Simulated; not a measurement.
# Bi2Pb4Te2Se5, a composed functional: a self-consistent calculation at fixed positions

Program: an electronic-structure code (development build), plane waves with its own PAW datasets. The cell is a known structure type with other elements put in, at an estimated volume. It was generated, and needn't be a real material.

## Input

Lengths are in Å, energies in eV and positions fractional. Keys for the starting density, mixing and convergence are left out.

```yaml
crystal:
  lattice:
    - [2.161243, 3.743375, 0.0]
    - [-2.161243, 3.743375, 0.0]
    - [0.0, -2.495584, 24.255862]
  atoms:
    - { symbol: Bi, position: [0.54632, 0.54632, 0.63896] }
    - { symbol: Bi, position: [0.45368, 0.45368, 0.36104] }
    - { symbol: Pb, position: [0.92812, 0.92812, 0.78436] }
    - { symbol: Pb, position: [0.07188, 0.07188, 0.21564] }
    - { symbol: Pb, position: [0.3094, 0.3094, 0.9282] }
    - { symbol: Pb, position: [0.6906, 0.6906, 0.0718] }
    - { symbol: Te, position: [0.85456, 0.85456, 0.56368] }
    - { symbol: Te, position: [0.14544, 0.14544, 0.43632] }
    - { symbol: Se, position: [0.23765, 0.23765, 0.71295] }
    - { symbol: Se, position: [0.76235, 0.76235, 0.28705] }
    - { symbol: Se, position: [0.61879, 0.61879, 0.85637] }
    - { symbol: Se, position: [0.38121, 0.38121, 0.14363] }
    - { symbol: Se, position: [0.0, 0.0, 0.0] }
kpoints:
  mp_grid: { grid: [5, 5, 1], shift: [0.5, 0.5, 0.0] }
magnetization:
  spin_polarized: false
scf:
  occupations: { method: cold, width: 0.158 }
  lower_state_search: "off"
hamiltonian:
  pseudopotentials: { kind: paw }
  xc: { exchange: { b88: 0.22, rpbe: 0.78 }, correlation: pbe }
basis:
  ecutwfc: 420
```

## Result

- Free energy: -113918.7522 eV per cell, -8762.9809 eV per atom (its zero depends on the PAW datasets)
- Energy extrapolated to zero smearing: -113918.7522 eV per cell
- Valence electrons: 198
- k-points at the start of the run: 9
- Spin: not polarised

Electrons near each atom are the smooth valence density's integral over a sphere (radii in Å: Bi 1.40, Pb 1.40, Te 1.40, Se 1.40). The spheres may overlap, only waves up to 11 Å⁻¹ are summed, and the values aren't ionic charges.

| Atom | Electrons |
|---|---|
| Bi 1 | 12.65 |
| Bi 2 | 12.65 |
| Pb 3 | 11.87 |
| Pb 4 | 11.87 |
| Pb 5 | 11.86 |
| Pb 6 | 11.86 |
| Te 7 | 14.02 |
| Te 8 | 14.02 |
| Se 9 | 14.98 |
| Se 10 | 14.98 |
| Se 11 | 14.98 |
| Se 12 | 14.98 |
| Se 13 | 14.98 |

Long-wave Fourier components of the smooth valence density, as its integral over the cell times exp(-iG·r), in electrons:

| h k l | d, Å | Re | Im |
|---|---|---|---|
| 0 0 1 | 24.256 | 10.8 | 0.00 |
| 0 0 2 | 12.128 | -10.7 | 0.00 |
| 0 0 3 | 8.085 | 10.0 | 0.00 |
| 0 0 4 | 6.064 | -8.53 | 0.00 |
| 0 0 5 | 4.851 | 6.77 | 0.00 |
| 0 0 6 | 4.043 | -4.64 | 0.00 |
| 1 0 0 | 3.738 | 0.99 | 0.00 |
| 0 1 0 | 3.738 | 0.99 | 0.00 |
| 1 1 -1 | 3.738 | 0.99 | 0.00 |
| 1 0 -1 | 3.724 | -1.82 | 0.00 |
| 1 1 0 | 3.724 | -1.82 | 0.00 |
| 0 1 -1 | 3.724 | -1.82 | 0.00 |
| 1 0 1 | 3.667 | -3.04 | 0.00 |
| 1 1 -2 | 3.667 | -3.04 | 0.00 |

This state isn't known to be the ground state.
